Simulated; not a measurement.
# ReSr2Te6Co, PBE: a self-consistent calculation at fixed positions

Program: an electronic-structure code (development build), plane waves with its own PAW datasets. The cell is a known structure type with other elements put in, at an estimated volume. It was generated, and needn't be a real material.

## Input

Lengths are in Å, energies in eV and positions fractional. Keys for the starting density, mixing and convergence are left out.

```yaml
crystal:
  lattice:
    - [0.0, 5.179665, 5.179665]
    - [5.179665, 0.0, 5.179665]
    - [5.179665, 5.179665, 0.0]
  atoms:
    - { symbol: Re, position: [0.0, 0.0, 0.0] }
    - { symbol: Sr, position: [0.25, 0.25, 0.25] }
    - { symbol: Sr, position: [0.75, 0.75, 0.75] }
    - { symbol: Te, position: [0.75, 0.25, 0.25] }
    - { symbol: Te, position: [0.25, 0.75, 0.25] }
    - { symbol: Te, position: [0.25, 0.75, 0.75] }
    - { symbol: Te, position: [0.75, 0.25, 0.75] }
    - { symbol: Te, position: [0.25, 0.25, 0.75] }
    - { symbol: Te, position: [0.75, 0.75, 0.25] }
    - { symbol: Co, position: [0.5, 0.5, 0.5] }
kpoints:
  mp_grid: { grid: [3, 3, 3], shift: [0.0, 0.0, 0.0] }
magnetization:
  spin_polarized: false
scf:
  occupations: { method: gaussian, width: 0.0284 }
  lower_state_search: "off"
hamiltonian:
  pseudopotentials: { kind: paw }
  xc: pbe
basis:
  ecutwfc: 420
```

## Result

- Free energy: -64963.7862 eV per cell, -6496.3786 eV per atom (its zero depends on the PAW datasets)
- Energy extrapolated to zero smearing: -64963.7738 eV per cell
- Valence electrons: 148
- k-points at the start of the run: 4
- Spin: not polarised

Electrons near each atom are the smooth valence density's integral over a sphere (radii in Å: Re 1.40, Sr 1.40, Te 1.40, Co 1.39). The spheres may overlap, only waves up to 11 Å⁻¹ are summed, and the values aren't ionic charges.

| Atom | Electrons |
|---|---|
| Re 1 | 13.92 |
| Sr 2 | 7.95 |
| Sr 3 | 7.95 |
| Te 4 | 14.22 |
| Te 5 | 14.22 |
| Te 6 | 14.22 |
| Te 7 | 14.22 |
| Te 8 | 14.22 |
| Te 9 | 14.22 |
| Co 10 | 16.73 |

Long-wave Fourier components of the smooth valence density, as its integral over the cell times exp(-iG·r), in electrons:

| h k l | d, Å | Re | Im |
|---|---|---|---|
| 0 0 1 | 5.981 | -2.91 | 0.00 |
| 0 1 0 | 5.981 | -2.91 | 0.00 |
| 1 0 0 | 5.981 | -2.91 | 0.00 |
| 1 1 1 | 5.981 | -2.91 | 0.00 |
| 0 1 1 | 5.180 | 39.0 | 0.00 |
| 1 0 1 | 5.180 | 39.0 | 0.00 |
| 1 1 0 | 5.180 | 39.0 | 0.00 |
| 0 1 -1 | 3.663 | 12.8 | 0.00 |
| 1 0 -1 | 3.663 | 12.8 | 0.00 |
| 1 1 2 | 3.663 | 12.8 | 0.00 |
| 1 -1 0 | 3.663 | 12.8 | 0.00 |
| 1 2 1 | 3.663 | 12.8 | 0.00 |
| 2 1 1 | 3.663 | 12.8 | 0.00 |
| 0 1 2 | 3.123 | -4.24 | 0.00 |

This state isn't known to be the ground state.
